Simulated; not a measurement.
# I2O2Cl2, PBE: a self-consistent calculation at fixed positions

Program: an electronic-structure code (development build), plane waves with its own PAW datasets. The cell is a known structure type with other elements put in, then strained and with its atoms displaced. It was generated, and needn't be a real material.

## Input

Lengths are in Å, energies in eV and positions fractional. Keys for the starting density, mixing and convergence are left out.

```yaml
crystal:
  lattice:
    - [3.916587, -0.001911, -0.003838]
    - [-0.001705, 3.500595, -0.006219]
    - [-0.008198, -0.014896, 8.359726]
  atoms:
    - { symbol: I, position: [0.98686, 0.484455, 0.106311] }
    - { symbol: I, position: [0.494317, 0.012516, 0.889013] }
    - { symbol: O, position: [0.013039, 0.99345, 0.977642] }
    - { symbol: O, position: [0.499914, 0.492369, 0.016703] }
    - { symbol: Cl, position: [0.998313, 0.998969, 0.333486] }
    - { symbol: Cl, position: [0.502896, 0.509567, 0.667024] }
kpoints:
  mp_grid: { grid: [5, 5, 2], shift: [0.0, 0.5, 0.5] }
magnetization:
  spin_polarized: false
scf:
  occupations: { method: fermi_dirac, width: 0.1061 }
  lower_state_search: "off"
hamiltonian:
  pseudopotentials: { kind: paw }
  xc: pbe
basis:
  ecutwfc: 420
```

## Result

- Free energy: -18306.9869 eV per cell, -3051.1645 eV per atom (its zero depends on the PAW datasets)
- Energy extrapolated to zero smearing: -18306.9466 eV per cell
- Valence electrons: 60
- k-points at the start of the run: 25
- Spin: not polarised

Electrons near each atom are the smooth valence density's integral over a sphere (radii in Å: I 1.40, O 0.95, Cl 1.28). The spheres may overlap, only waves up to 11 Å⁻¹ are summed, and the values aren't ionic charges.

| Atom | Electrons |
|---|---|
| I 1 | 15.49 |
| I 2 | 15.54 |
| O 3 | 5.87 |
| O 4 | 5.88 |
| Cl 5 | 6.23 |
| Cl 6 | 6.25 |

Long-wave Fourier components of the smooth valence density, as its integral over the cell times exp(-iG·r), in electrons:

| h k l | d, Å | Re | Im |
|---|---|---|---|
| 0 0 1 | 8.360 | 29.0 | 0.56 |
| 0 0 2 | 4.180 | 10.0 | 0.52 |
| 1 0 0 | 3.917 | -0.05 | 0.29 |
| 1 0 -1 | 3.549 | -0.74 | 20.4 |
| 1 0 1 | 3.544 | 1.02 | -20.5 |
| 0 1 0 | 3.501 | 0.03 | -1.72 |
| 0 1 -1 | 3.233 | 0.11 | -9.33 |
| 0 1 1 | 3.225 | -0.55 | 6.12 |
| 1 0 -2 | 2.861 | -0.74 | 10.8 |
| 1 0 2 | 2.855 | 1.70 | -11.3 |
| 0 0 3 | 2.787 | 5.53 | 0.00 |
| 0 1 -2 | 2.688 | -0.47 | -25.2 |
| 0 1 2 | 2.679 | -0.68 | 24.2 |
| 1 -1 0 | 2.611 | -4.16 | -1.40 |

This state isn't known to be the ground state.
